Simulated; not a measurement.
# Cu2O6C2H4, RPBE: a self-consistent calculation at fixed positions

Program: an electronic-structure code (development build), plane waves with its own PAW datasets. The cell is strained, with displaced atoms. It was generated, and needn't be a real material.

## Input

Lengths are in Å, energies in eV and positions fractional. Keys for the starting density, mixing and convergence are left out.

```yaml
crystal:
  lattice:
    - [3.276664, -0.002432, -0.001244]
    - [-0.004434, 5.971053, 0.002861]
    - [-1.493875, 0.004523, 7.144802]
  atoms:
    - { symbol: Cu, position: [0.506839, 0.498164, 0.499591] }
    - { symbol: Cu, position: [0.514653, 0.996455, 0.49514] }
    - { symbol: O, position: [0.101442, 0.75101, 0.438483] }
    - { symbol: O, position: [0.895104, 0.251617, 0.559333] }
    - { symbol: O, position: [0.426041, 0.440904, 0.228893] }
    - { symbol: O, position: [0.574933, 0.941557, 0.772828] }
    - { symbol: O, position: [0.582485, 0.555567, 0.773107] }
    - { symbol: O, position: [0.424184, 0.060904, 0.227912] }
    - { symbol: C, position: [0.414279, 0.252801, 0.150909] }
    - { symbol: C, position: [0.5881, 0.751764, 0.851173] }
    - { symbol: H, position: [0.394045, 0.249038, 0.004632] }
    - { symbol: H, position: [0.599129, 0.750151, 0.998748] }
    - { symbol: H, position: [0.041408, 0.748642, 0.31391] }
    - { symbol: H, position: [0.940134, 0.246348, 0.683631] }
kpoints:
  mp_grid: { grid: [6, 3, 3], shift: [0.0, 0.0, 0.5] }
magnetization:
  spin_polarized: false
scf:
  occupations: { method: fermi_dirac }
  lower_state_search: "off"
hamiltonian:
  pseudopotentials: { kind: paw }
  xc: rpbe
basis:
  ecutwfc: 420
```

## Result

- Free energy: -17240.0616 eV per cell, -1231.4330 eV per atom (its zero depends on the PAW datasets)
- Energy extrapolated to zero smearing: -17239.9425 eV per cell
- Valence electrons: 86
- k-points at the start of the run: 28
- Spin: not polarised

Electrons near each atom are the smooth valence density's integral over a sphere (radii in Å: Cu 1.40, O 0.95, C 1.06, H 0.66). The spheres may overlap, only waves up to 11 Å⁻¹ are summed, and the values aren't ionic charges.

| Atom | Electrons |
|---|---|
| Cu 1 | 18.88 |
| Cu 2 | 18.87 |
| O 3 | 5.91 |
| O 4 | 5.92 |
| O 5 | 5.97 |
| O 6 | 5.94 |
| O 7 | 5.90 |
| O 8 | 5.95 |
| C 9 | 5.58 |
| C 10 | 5.41 |
| H 11 | 0.93 |
| H 12 | 0.91 |
| H 13 | 1.29 |
| H 14 | 1.30 |

Long-wave Fourier components of the smooth valence density, as its integral over the cell times exp(-iG·r), in electrons:

| h k l | d, Å | Re | Im |
|---|---|---|---|
| 0 0 1 | 7.144 | -38.0 | -0.72 |
| 0 1 0 | 5.971 | -0.09 | -0.01 |
| 0 1 1 | 4.584 | -7.01 | -0.54 |
| 0 1 -1 | 4.579 | 7.07 | 0.33 |
| 0 0 2 | 3.572 | 18.6 | 1.26 |
| 1 0 0 | 3.207 | -42.6 | 2.33 |
| 1 0 -1 | 3.179 | 29.2 | -2.60 |
| 0 1 2 | 3.067 | -13.0 | 1.12 |
| 0 1 -2 | 3.064 | 13.1 | -0.57 |
| 0 2 0 | 2.986 | 26.7 | 1.25 |
| 1 -1 0 | 2.827 | 0.23 | 0.36 |
| 1 1 0 | 2.824 | -0.20 | 0.58 |
| 1 -1 -1 | 2.808 | 18.4 | -0.94 |
| 1 1 -1 | 2.804 | -18.9 | -0.86 |

This state isn't known to be the ground state.
